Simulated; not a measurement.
# MoSe, a composed functional: a self-consistent calculation at fixed positions

Program: an electronic-structure code (development build), plane waves with its own PAW datasets. The cell is a known structure type with other elements put in, at an estimated volume. It was generated, and needn't be a real material.

## Input

Lengths are in Å, energies in eV and positions fractional. Keys for the starting density, mixing and convergence are left out.

```yaml
crystal:
  lattice:
    - [0.0, 2.954001, 2.954001]
    - [2.954001, 0.0, 2.954001]
    - [2.954001, 2.954001, 0.0]
  atoms:
    - { symbol: Mo, position: [0.0, 0.0, 0.0] }
    - { symbol: Se, position: [0.25, 0.25, 0.25] }
kpoints:
  mp_grid: { grid: [3, 3, 3], shift: [0, 0, 0] }
magnetization:
  spin_polarized: false
scf:
  occupations: { method: fermi_dirac, width: 0.0723 }
hamiltonian:
  pseudopotentials: { kind: paw }
  xc:
    exchange: pbe
    correlation: pbe
    exx: [{ coeff: 0.269, omega: 1.003 }, { coeff: 0.083 }]
basis:
  ecutwfc: 420
```

## Result

The hybrid ran on the mesh above. Its free energy and density were then corrected to a 5×5×5 mesh, by adding the change that a PBE run showed between the two meshes.

- Free energy: -10427.2066 eV per cell, -5213.6033 eV per atom (its zero depends on the PAW datasets)
- Valence electrons: 30
- k-points at the start of the run: 4
- Spin: not polarised

Electrons near each atom are the smooth valence density's integral over a sphere (radii in Å: Mo 1.40, Se 1.40). The spheres may overlap, only waves up to 11 Å⁻¹ are summed, and the values aren't ionic charges.

| Atom | Electrons |
|---|---|
| Mo 1 | 12.54 |
| Se 2 | 15.20 |

Long-wave Fourier components of the smooth valence density, as its integral over the cell times exp(-iG·r), in electrons:

| h k l | d, Å | Re | Im |
|---|---|---|---|
| 0 0 1 | 3.411 | 8.64 | -11.7 |
| 0 1 0 | 3.411 | 8.64 | -11.7 |
| 1 0 0 | 3.411 | 8.64 | -11.7 |
| 1 1 1 | 3.411 | 8.64 | 11.7 |
| 0 1 1 | 2.954 | -3.12 | 0.00 |
| 1 0 1 | 2.954 | -3.12 | 0.00 |
| 1 1 0 | 2.954 | -3.12 | 0.00 |
| 1 2 1 | 2.089 | 12.8 | 0.00 |
| 2 1 1 | 2.089 | 12.8 | 0.00 |
| 0 1 -1 | 2.089 | 12.8 | 0.00 |
| 1 0 -1 | 2.089 | 12.8 | 0.00 |
| 1 1 2 | 2.089 | 12.8 | 0.00 |
| 1 -1 0 | 2.089 | 12.8 | 0.00 |
| 1 2 2 | 1.781 | 3.48 | -6.80 |

This state isn't known to be the ground state.
